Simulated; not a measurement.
# Br2F8K2, PBE: a self-consistent calculation at fixed positions

Program: an electronic-structure code (development build), plane waves with its own PAW datasets. The cell is a crystal's, with a point defect. It was generated, and needn't be a real material.

## Input

Lengths are in Å, energies in eV and positions fractional. Keys for the starting density, mixing and convergence are left out.

```yaml
crystal:
  lattice:
    - [-0.075165, 6.229436, 0.239269]
    - [6.201183, -0.075165, 0.102695]
    - [2.969985, 2.8604, -5.280123]
  atoms:
    - { symbol: Br, position: [0.488854, 0.00602, 0.014252] }
    - { symbol: F, position: [0.012477, 0.513159, 0.013108] }
    - { symbol: K, position: [0.753625, 0.756538, 0.506612] }
    - { symbol: K, position: [0.222203, 0.246994, 0.5337] }
    - { symbol: F, position: [0.536555, 0.037147, 0.251612] }
    - { symbol: F, position: [0.000969, 0.2014, 0.280694] }
    - { symbol: F, position: [0.208908, 0.69787, 0.275886] }
    - { symbol: Br, position: [0.724262, 0.51501, 0.246761] }
    - { symbol: F, position: [0.962044, 0.769374, 0.781914] }
    - { symbol: F, position: [0.448179, 0.963886, 0.766207] }
    - { symbol: F, position: [0.233802, 0.471137, 0.758193] }
    - { symbol: F, position: [0.796163, 0.270981, 0.754841] }
kpoints:
  mp_grid: { grid: [3, 4, 4], shift: [0.0, 0.5, 0.5] }
magnetization:
  spin_polarized: false
scf:
  occupations: { method: gaussian, width: 0.2787 }
  lower_state_search: "off"
hamiltonian:
  pseudopotentials: { kind: paw }
  xc: pbe
basis:
  ecutwfc: 420
```

## Result

- Free energy: -15099.2018 eV per cell, -1258.2668 eV per atom (its zero depends on the PAW datasets)
- Energy extrapolated to zero smearing: -15099.0472 eV per cell
- Valence electrons: 88
- k-points at the start of the run: 24
- Spin: not polarised

Electrons near each atom are the smooth valence density's integral over a sphere (radii in Å: Br 1.40, F 0.96, K 1.40). The spheres may overlap, only waves up to 11 Å⁻¹ are summed, and the values aren't ionic charges.

| Atom | Electrons |
|---|---|
| Br 1 | 6.41 |
| F 2 | 6.50 |
| K 3 | 7.88 |
| K 4 | 7.90 |
| F 5 | 6.70 |
| F 6 | 6.53 |
| F 7 | 6.60 |
| Br 8 | 6.10 |
| F 9 | 6.52 |
| F 10 | 6.66 |
| F 11 | 6.54 |
| F 12 | 6.60 |

Long-wave Fourier components of the smooth valence density, as its integral over the cell times exp(-iG·r), in electrons:

| h k l | d, Å | Re | Im |
|---|---|---|---|
| 1 0 0 | 5.587 | 6.62 | -1.35 |
| 0 1 0 | 5.467 | -0.10 | -0.46 |
| 0 0 1 | 5.436 | -2.80 | 2.31 |
| 0 1 1 | 5.304 | -1.60 | 0.40 |
| 1 0 1 | 5.221 | 1.51 | 1.82 |
| 1 -1 0 | 4.446 | -16.3 | 3.60 |
| 1 1 1 | 4.331 | -9.05 | -1.26 |
| 1 1 0 | 3.527 | -20.5 | 2.77 |
| 1 -1 -1 | 3.495 | -20.9 | -5.25 |
| 1 -1 1 | 3.390 | -17.6 | -1.23 |
| 1 1 2 | 3.264 | -19.3 | 2.36 |
| 1 0 -1 | 3.244 | 0.17 | -1.23 |
| 0 1 -1 | 3.177 | -2.38 | 3.67 |
| 2 0 1 | 3.107 | 4.89 | -3.28 |

This state isn't known to be the ground state.
